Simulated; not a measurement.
# Cs2HoCl6Na, r2SCAN: a self-consistent calculation at fixed positions

Program: an electronic-structure code (development build), plane waves with its own PAW datasets. The cell is a known structure type with other elements put in, at an estimated volume. It was generated, and needn't be a real material.

## Input

Lengths are in Å, energies in eV and positions fractional. Keys for the starting density, mixing and convergence are left out.

```yaml
crystal:
  lattice:
    - [0.0, 5.317367, 5.317367]
    - [5.317367, 0.0, 5.317367]
    - [5.317367, 5.317367, 0.0]
  atoms:
    - { symbol: Cs, position: [0.25, 0.25, 0.25] }
    - { symbol: Cs, position: [0.75, 0.75, 0.75] }
    - { symbol: Ho, position: [0.0, 0.0, 0.0] }
    - { symbol: Cl, position: [0.7561, 0.2439, 0.2439] }
    - { symbol: Cl, position: [0.2439, 0.7561, 0.2439] }
    - { symbol: Cl, position: [0.2439, 0.7561, 0.7561] }
    - { symbol: Cl, position: [0.7561, 0.2439, 0.7561] }
    - { symbol: Cl, position: [0.2439, 0.2439, 0.7561] }
    - { symbol: Cl, position: [0.7561, 0.7561, 0.2439] }
    - { symbol: Na, position: [0.5, 0.5, 0.5] }
kpoints:
  mp_grid: { grid: [3, 3, 3], shift: [0.0, 0.0, 0.0] }
magnetization:
  spin_polarized: false
scf:
  occupations: { method: fermi_dirac }
  lower_state_search: standard
hamiltonian:
  pseudopotentials: { kind: paw }
  xc: r2scan
basis:
  ecutwfc: 500
```

## Result

- Free energy: -30713.3481 eV per cell, -3071.3348 eV per atom (its zero depends on the PAW datasets)
- Energy extrapolated to zero smearing: -30713.1605 eV per cell
- Valence electrons: 90
- k-points at the start of the run: 14 (the crystal's symmetry wasn't imposed)
- Spin: not polarised

Electrons near each atom are the smooth valence density's integral over a sphere (radii in Å: Cs 1.40, Ho 1.40, Cl 1.28, Na 1.40). The spheres may overlap, only waves up to 11 Å⁻¹ are summed, and the values aren't ionic charges.

| Atom | Electrons |
|---|---|
| Cs 1 | 6.67 |
| Cs 2 | 6.67 |
| Ho 3 | 18.86 |
| Cl 4 | 6.27 |
| Cl 5 | 6.27 |
| Cl 6 | 6.27 |
| Cl 7 | 6.27 |
| Cl 8 | 6.27 |
| Cl 9 | 6.27 |
| Na 10 | 8.31 |

Long-wave Fourier components of the smooth valence density, as its integral over the cell times exp(-iG·r), in electrons:

| h k l | d, Å | Re | Im |
|---|---|---|---|
| 0 0 1 | 6.140 | 11.6 | 0.00 |
| 0 1 0 | 6.140 | 11.6 | 0.00 |
| 1 0 0 | 6.140 | 11.6 | 0.00 |
| 1 1 1 | 6.140 | 11.6 | 0.00 |
| 0 1 1 | 5.317 | 24.8 | 0.00 |
| 1 0 1 | 5.317 | 24.8 | 0.00 |
| 1 1 0 | 5.317 | 24.8 | 0.00 |
| 0 1 -1 | 3.760 | 22.0 | 0.00 |
| 1 0 -1 | 3.760 | 21.9 | 0.00 |
| 1 1 2 | 3.760 | 21.9 | 0.00 |
| 1 2 1 | 3.760 | 22.0 | 0.00 |
| 1 -1 0 | 3.760 | 22.0 | 0.00 |
| 2 1 1 | 3.760 | 21.9 | 0.00 |
| 0 1 2 | 3.207 | 6.91 | 0.00 |

This state isn't known to be the ground state.
